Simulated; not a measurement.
# Fe2Cr4F8, r2SCAN +U: a self-consistent calculation at fixed positions

Program: an electronic-structure code (development build), plane waves with its own PAW datasets. The cell is a known structure type with other elements put in, then strained and with its atoms displaced. It was generated, and needn't be a real material.

## Input

Lengths are in Å, energies in eV and positions fractional. Keys for the starting density, mixing and convergence are left out.

```yaml
crystal:
  lattice:
    - [0.077652, 4.377648, 4.342142]
    - [4.418231, 0.025777, 4.394016]
    - [4.448747, 4.460038, -0.004739]
  atoms:
    - { symbol: Fe, position: [0.993658, 0.998759, 0.004791] }
    - { symbol: Fe, position: [0.249825, 0.251877, 0.247137] }
    - { symbol: Cr, position: [0.623566, 0.621234, 0.626906] }
    - { symbol: Cr, position: [0.129528, 0.625639, 0.625377] }
    - { symbol: Cr, position: [0.622889, 0.624452, 0.125287] }
    - { symbol: Cr, position: [0.63153, 0.121093, 0.62444] }
    - { symbol: F, position: [0.381605, 0.383999, 0.382981] }
    - { symbol: F, position: [0.395929, 0.858381, 0.869788] }
    - { symbol: F, position: [0.37171, 0.391201, 0.848914] }
    - { symbol: F, position: [0.867621, 0.405766, 0.864119] }
    - { symbol: F, position: [0.855166, 0.381269, 0.376326] }
    - { symbol: F, position: [0.868351, 0.86515, 0.870716] }
    - { symbol: F, position: [0.377683, 0.855866, 0.380293] }
    - { symbol: F, position: [0.870424, 0.860867, 0.401188] }
kpoints:
  mp_grid: { grid: [4, 4, 4], shift: [0.0, 0.0, 0.0] }
magnetization:
  spin_polarized: false
scf:
  occupations: { method: fermi_dirac, width: 0.0374 }
  lower_state_search: "off"
hamiltonian:
  pseudopotentials: { kind: paw }
  xc: r2scan
  hubbard:
    projectors: all-electron-ortho-atomic
    sites: [{ species: Cr, l: d, u_eff: 3.2 }]
basis:
  ecutwfc: 500
```

## Result

- Free energy: -28958.0619 eV per cell, -2068.4330 eV per atom (its zero depends on the PAW datasets)
- Energy extrapolated to zero smearing: -28958.0144 eV per cell
- Valence electrons: 144
- k-points at the start of the run: 36
- Spin: not polarised

Electrons near each atom are the smooth valence density's integral over a sphere (radii in Å: Fe 1.40, Cr 1.40, F 0.96). The spheres may overlap, only waves up to 11 Å⁻¹ are summed, and the values aren't ionic charges.

| Atom | Electrons |
|---|---|
| Fe 1 | 15.55 |
| Fe 2 | 15.60 |
| Cr 3 | 13.25 |
| Cr 4 | 13.34 |
| Cr 5 | 13.25 |
| Cr 6 | 13.29 |
| F 7 | 6.78 |
| F 8 | 6.78 |
| F 9 | 6.79 |
| F 10 | 6.79 |
| F 11 | 6.79 |
| F 12 | 6.78 |
| F 13 | 6.78 |
| F 14 | 6.78 |

Eigenvalues of the Hubbard occupation matrices (for one spin):

- Cr 3 3d: 0.08 0.09 0.23 0.99 0.99
- Cr 4 3d: 0.10 0.11 0.16 0.99 0.99
- Cr 5 3d: 0.09 0.10 0.16 0.99 0.99
- Cr 6 3d: 0.08 0.08 0.35 0.97 0.99

Long-wave Fourier components of the smooth valence density, as its integral over the cell times exp(-iG·r), in electrons:

| h k l | d, Å | Re | Im |
|---|---|---|---|
| 0 0 1 | 5.114 | -4.92 | 4.89 |
| 1 1 1 | 5.107 | -6.15 | -4.88 |
| 0 1 0 | 5.068 | -6.27 | 6.35 |
| 1 0 0 | 4.988 | -4.66 | 5.06 |
| 1 0 1 | 4.405 | -0.10 | -0.09 |
| 0 1 1 | 4.394 | -1.04 | -0.41 |
| 1 1 0 | 4.370 | 0.94 | 0.81 |
| 1 1 2 | 3.150 | 24.2 | 0.32 |
| 0 1 -1 | 3.123 | 24.1 | 1.27 |
| 1 2 1 | 3.115 | 23.8 | 1.07 |
| 2 1 1 | 3.082 | 23.7 | 1.16 |
| 1 0 -1 | 3.081 | 23.6 | 0.50 |
| 1 -1 0 | 3.073 | 23.6 | 1.44 |
| 1 0 2 | 2.679 | 22.5 | 22.6 |

A later search on this cell and these settings reached a state 4.8 meV per atom lower, so the state above isn't the ground state.
